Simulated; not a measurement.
# DyFe2Si2, a composed functional: a self-consistent calculation at fixed positions

Program: an electronic-structure code (development build), plane waves with its own PAW datasets. The cell is a known structure type with other elements put in, at an estimated volume. It was generated, and needn't be a real material.

## Input

Lengths are in Å, energies in eV and positions fractional. Keys for the starting density, mixing and convergence are left out.

```yaml
crystal:
  lattice:
    - [0.0, 3.896068, 0.0]
    - [3.896068, 0.0, 0.0]
    - [1.948034, 1.948034, -5.199714]
  atoms:
    - { symbol: Dy, position: [0.0, 0.0, 0.0] }
    - { symbol: Fe, position: [0.75, 0.25, 0.5] }
    - { symbol: Fe, position: [0.25, 0.75, 0.5] }
    - { symbol: Si, position: [0.375, 0.375, 0.25] }
    - { symbol: Si, position: [0.625, 0.625, 0.75] }
kpoints:
  mp_grid: { grid: [5, 5, 4], shift: [0.0, 0.0, 0.0] }
magnetization:
  spin_polarized: false
scf:
  occupations: { method: fermi_dirac }
  lower_state_search: standard
hamiltonian:
  pseudopotentials: { kind: paw }
  xc: { exchange: r2scan, correlation: pbe }
basis:
  ecutwfc: 500
```

## Result

- Free energy: -20862.4101 eV per cell, -4172.4820 eV per atom (its zero depends on the PAW datasets)
- Energy extrapolated to zero smearing: -20862.1883 eV per cell
- Valence electrons: 60
- k-points at the start of the run: 51 (the crystal's symmetry wasn't imposed)
- Spin: not polarised

Electrons near each atom are the smooth valence density's integral over a sphere (radii in Å: Dy 1.40, Fe 1.40, Si 1.40). The spheres may overlap, only waves up to 11 Å⁻¹ are summed, and the values aren't ionic charges.

| Atom | Electrons |
|---|---|
| Dy 1 | 17.79 |
| Fe 2 | 16.00 |
| Fe 3 | 16.00 |
| Si 4 | 3.78 |
| Si 5 | 3.78 |

Long-wave Fourier components of the smooth valence density, as its integral over the cell times exp(-iG·r), in electrons:

| h k l | d, Å | Re | Im |
|---|---|---|---|
| 0 0 1 | 5.200 | -11.8 | 0.00 |
| 0 1 0 | 3.648 | 11.8 | 0.00 |
| 0 1 1 | 3.648 | 11.8 | 0.00 |
| 1 0 0 | 3.648 | 11.8 | 0.00 |
| 1 0 1 | 3.648 | 11.8 | 0.00 |
| 1 1 1 | 2.755 | -8.32 | 0.00 |
| 1 -1 0 | 2.755 | -8.32 | 0.00 |
| 0 0 2 | 2.600 | 30.7 | 0.00 |
| 0 1 2 | 2.590 | 12.1 | 0.00 |
| 0 1 -1 | 2.590 | 12.1 | 0.00 |
| 1 0 2 | 2.590 | 12.1 | 0.00 |
| 1 0 -1 | 2.590 | 12.1 | 0.00 |
| 1 1 0 | 2.434 | 30.5 | 0.00 |
| 1 1 2 | 2.434 | 30.5 | 0.00 |

This state isn't known to be the ground state.
